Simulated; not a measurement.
# Ga4P4, r2SCAN: a self-consistent calculation at fixed positions

Program: an electronic-structure code (development build), plane waves with its own PAW datasets. The cell is a known structure type with other elements put in, at an estimated volume, with no exact symmetry. It was generated, and needn't be a real material.

## Input

Lengths are in Å, energies in eV and positions fractional. Keys for the starting density, mixing and convergence are left out.

```yaml
crystal:
  lattice:
    - [-5.30663348, -0.00589783, 0.0099719]
    - [-0.0099719, 0.02022127, 5.37974168]
    - [2.65422862, 5.3162193, 2.70510616]
  atoms:
    - { symbol: Ga, position: [0.000131, 0.988086, 0.014395] }
    - { symbol: Ga, position: [0.512592, 0.494047, 0.99675] }
    - { symbol: Ga, position: [0.795212, 0.722533, 0.544296] }
    - { symbol: Ga, position: [0.270809, 0.249354, 0.475273] }
    - { symbol: P, position: [0.864739, 0.058896, 0.287412] }
    - { symbol: P, position: [0.371201, 0.732474, 0.232769] }
    - { symbol: P, position: [0.609837, 0.870561, 0.743265] }
    - { symbol: P, position: [0.14723, 0.40364, 0.751032] }
kpoints:
  mp_grid: { grid: [4, 4, 4], shift: [0.5, 0.0, 0.5] }
magnetization:
  spin_polarized: false
scf:
  occupations: { method: gaussian, width: 0.0457 }
  lower_state_search: "off"
hamiltonian:
  pseudopotentials: { kind: paw }
  xc: r2scan
basis:
  ecutwfc: 500
```

## Result

- Free energy: -18197.6742 eV per cell, -2274.7093 eV per atom (its zero depends on the PAW datasets)
- Energy extrapolated to zero smearing: -18197.6742 eV per cell
- Valence electrons: 72
- k-points at the start of the run: 32
- Spin: not polarised

Electrons near each atom are the smooth valence density's integral over a sphere (radii in Å: Ga 1.40, P 1.39). The spheres may overlap, only waves up to 11 Å⁻¹ are summed, and the values aren't ionic charges.

| Atom | Electrons |
|---|---|
| Ga 1 | 12.65 |
| Ga 2 | 12.38 |
| Ga 3 | 13.02 |
| Ga 4 | 12.16 |
| P 5 | 4.93 |
| P 6 | 4.94 |
| P 7 | 4.87 |
| P 8 | 4.99 |

Long-wave Fourier components of the smooth valence density, as its integral over the cell times exp(-iG·r), in electrons:

| h k l | d, Å | Re | Im |
|---|---|---|---|
| 0 0 1 | 5.303 | -0.05 | 0.67 |
| 0 1 1 | 4.812 | -2.12 | -3.52 |
| 0 1 0 | 4.783 | 0.46 | 2.97 |
| 1 0 -1 | 4.750 | 1.79 | 1.03 |
| 1 0 0 | 4.742 | 1.05 | 0.03 |
| 1 1 0 | 3.785 | -0.56 | 2.87 |
| 1 -1 -1 | 3.771 | 0.95 | 2.46 |
| 1 1 1 | 3.086 | 35.3 | -11.0 |
| 1 -1 -2 | 3.083 | 36.9 | -11.0 |
| 1 1 -1 | 3.075 | 36.7 | 6.62 |
| 1 -1 0 | 3.063 | 34.8 | 0.18 |
| 0 1 2 | 2.965 | 5.94 | -2.61 |
| 1 0 -2 | 2.945 | -5.18 | 2.68 |
| 0 1 -1 | 2.944 | 3.87 | 4.01 |

This state isn't known to be the ground state.
